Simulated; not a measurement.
# MoKRb2As6, r2SCAN: a self-consistent calculation at fixed positions

Program: an electronic-structure code (development build), plane waves with its own PAW datasets. The cell is a known structure type with other elements put in, then strained and with its atoms displaced. It was generated, and needn't be a real material.

## Input

Lengths are in Å, energies in eV and positions fractional. Keys for the starting density, mixing and convergence are left out.

```yaml
crystal:
  lattice:
    - [0.089334, 4.936013, 4.983833]
    - [5.077894, 0.038676, 5.034491]
    - [5.034978, 4.943756, 0.081591]
  atoms:
    - { symbol: Mo, position: [0.012033, 0.995139, 0.995209] }
    - { symbol: K, position: [0.502389, 0.497337, 0.493801] }
    - { symbol: Rb, position: [0.253261, 0.262937, 0.245547] }
    - { symbol: Rb, position: [0.763246, 0.74777, 0.731204] }
    - { symbol: As, position: [0.779868, 0.220582, 0.22182] }
    - { symbol: As, position: [0.222114, 0.786052, 0.229619] }
    - { symbol: As, position: [0.216292, 0.772738, 0.777862] }
    - { symbol: As, position: [0.767778, 0.22801, 0.765747] }
    - { symbol: As, position: [0.229244, 0.23523, 0.77416] }
    - { symbol: As, position: [0.790054, 0.772877, 0.227376] }
kpoints:
  mp_grid: { grid: [3, 3, 3], shift: [0.5, 0.5, 0.0] }
magnetization:
  spin_polarized: false
scf:
  occupations: { method: fermi_dirac }
  lower_state_search: "off"
hamiltonian:
  pseudopotentials: { kind: paw }
  xc: r2scan
basis:
  ecutwfc: 500
```

## Result

- Free energy: -42247.8871 eV per cell, -4224.7887 eV per atom (its zero depends on the PAW datasets)
- Energy extrapolated to zero smearing: -42247.7920 eV per cell
- Valence electrons: 131
- k-points at the start of the run: 14
- Spin: not polarised

Electrons near each atom are the smooth valence density's integral over a sphere (radii in Å: Mo 1.40, K 1.40, Rb 1.40, As 1.40). The spheres may overlap, only waves up to 11 Å⁻¹ are summed, and the values aren't ionic charges.

| Atom | Electrons |
|---|---|
| Mo 1 | 13.92 |
| K 2 | 8.24 |
| Rb 3 | 7.49 |
| Rb 4 | 7.50 |
| As 5 | 14.14 |
| As 6 | 14.25 |
| As 7 | 14.21 |
| As 8 | 14.07 |
| As 9 | 14.13 |
| As 10 | 14.21 |

Long-wave Fourier components of the smooth valence density, as its integral over the cell times exp(-iG·r), in electrons:

| h k l | d, Å | Re | Im |
|---|---|---|---|
| 1 1 1 | 5.815 | 15.1 | -0.74 |
| 0 1 0 | 5.755 | 15.8 | 0.02 |
| 0 0 1 | 5.690 | 15.1 | 0.10 |
| 1 0 0 | 5.678 | 18.6 | -0.92 |
| 0 1 1 | 5.010 | 32.1 | -1.50 |
| 1 1 0 | 4.967 | 31.9 | 3.23 |
| 1 0 1 | 4.920 | 31.3 | -3.08 |
| 1 2 1 | 3.575 | 4.65 | 0.40 |
| 1 1 2 | 3.527 | 3.96 | -2.01 |
| 2 1 1 | 3.506 | 4.58 | 2.10 |
| 1 -1 0 | 3.494 | 4.97 | -3.49 |
| 0 1 -1 | 3.485 | 4.21 | 0.95 |
| 1 0 -1 | 3.482 | 5.07 | -1.16 |
| 1 2 2 | 3.046 | -5.07 | -0.97 |

This state isn't known to be the ground state.
